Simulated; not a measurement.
# Ni5C2, PBEsol: a self-consistent calculation at fixed positions

Program: an electronic-structure code (development build), plane waves with its own PAW datasets. The cell is a crystal's, with a point defect. It was generated, and needn't be a real material.

## Input

Lengths are in Å, energies in eV and positions fractional. Keys for the starting density, mixing and convergence are left out.

```yaml
crystal:
  lattice:
    - [4.541182, 0.019732, -0.007305]
    - [-2.253503, 3.916427, 0.020395]
    - [-2.271805, 1.317184, 4.319587]
  atoms:
    - { symbol: Ni, position: [0.624419, 0.775203, 0.756589] }
    - { symbol: Ni, position: [0.276493, 0.117975, 0.745395] }
    - { symbol: Ni, position: [0.882035, 0.417442, 0.704746] }
    - { symbol: Ni, position: [0.40456, 0.271809, 0.255206] }
    - { symbol: Ni, position: [0.086207, 0.576002, 0.293] }
    - { symbol: C, position: [0.030675, 0.029576, 0.014394] }
    - { symbol: C, position: [0.527026, 0.534305, 0.486431] }
kpoints:
  mp_grid: { grid: [5, 5, 4], shift: [0.5, 0.5, 0.0] }
magnetization:
  spin_polarized: false
scf:
  occupations: { method: fermi_dirac, width: 0.0606 }
  lower_state_search: "off"
hamiltonian:
  pseudopotentials: { kind: paw }
  xc: pbesol
basis:
  ecutwfc: 420
```

## Result

- Free energy: -29515.4328 eV per cell, -4216.4904 eV per atom (its zero depends on the PAW datasets)
- Energy extrapolated to zero smearing: -29515.4062 eV per cell
- Valence electrons: 98
- k-points at the start of the run: 51
- Spin: not polarised

Electrons near each atom are the smooth valence density's integral over a sphere (radii in Å: Ni 1.38, C 1.06). The spheres may overlap, only waves up to 11 Å⁻¹ are summed, and the values aren't ionic charges.

| Atom | Electrons |
|---|---|
| Ni 1 | 18.19 |
| Ni 2 | 18.15 |
| Ni 3 | 18.56 |
| Ni 4 | 18.56 |
| Ni 5 | 18.11 |
| C 6 | 4.06 |
| C 7 | 4.39 |

Long-wave Fourier components of the smooth valence density, as its integral over the cell times exp(-iG·r), in electrons:

| h k l | d, Å | Re | Im |
|---|---|---|---|
| 0 0 1 | 4.310 | -8.84 | 14.9 |
| 1 0 0 | 3.776 | -1.60 | -10.2 |
| 1 -1 -1 | 3.756 | 14.3 | -4.90 |
| 0 1 0 | 3.748 | -14.8 | -10.5 |
| 0 1 1 | 3.369 | 6.29 | 15.5 |
| 1 0 -1 | 3.366 | 19.2 | 1.86 |
| 1 -1 0 | 3.339 | 2.64 | -13.0 |
| 1 0 1 | 2.502 | -19.4 | -2.43 |
| 1 -1 -2 | 2.502 | 4.71 | 10.2 |
| 0 1 -1 | 2.485 | 13.8 | -12.2 |
| 1 1 0 | 2.276 | -30.2 | -5.81 |
| 2 -1 -1 | 2.271 | -16.9 | 8.21 |
| 1 -2 -1 | 2.259 | -27.5 | -14.5 |
| 0 1 2 | 2.168 | 1.75 | 7.07 |

This state isn't known to be the ground state.
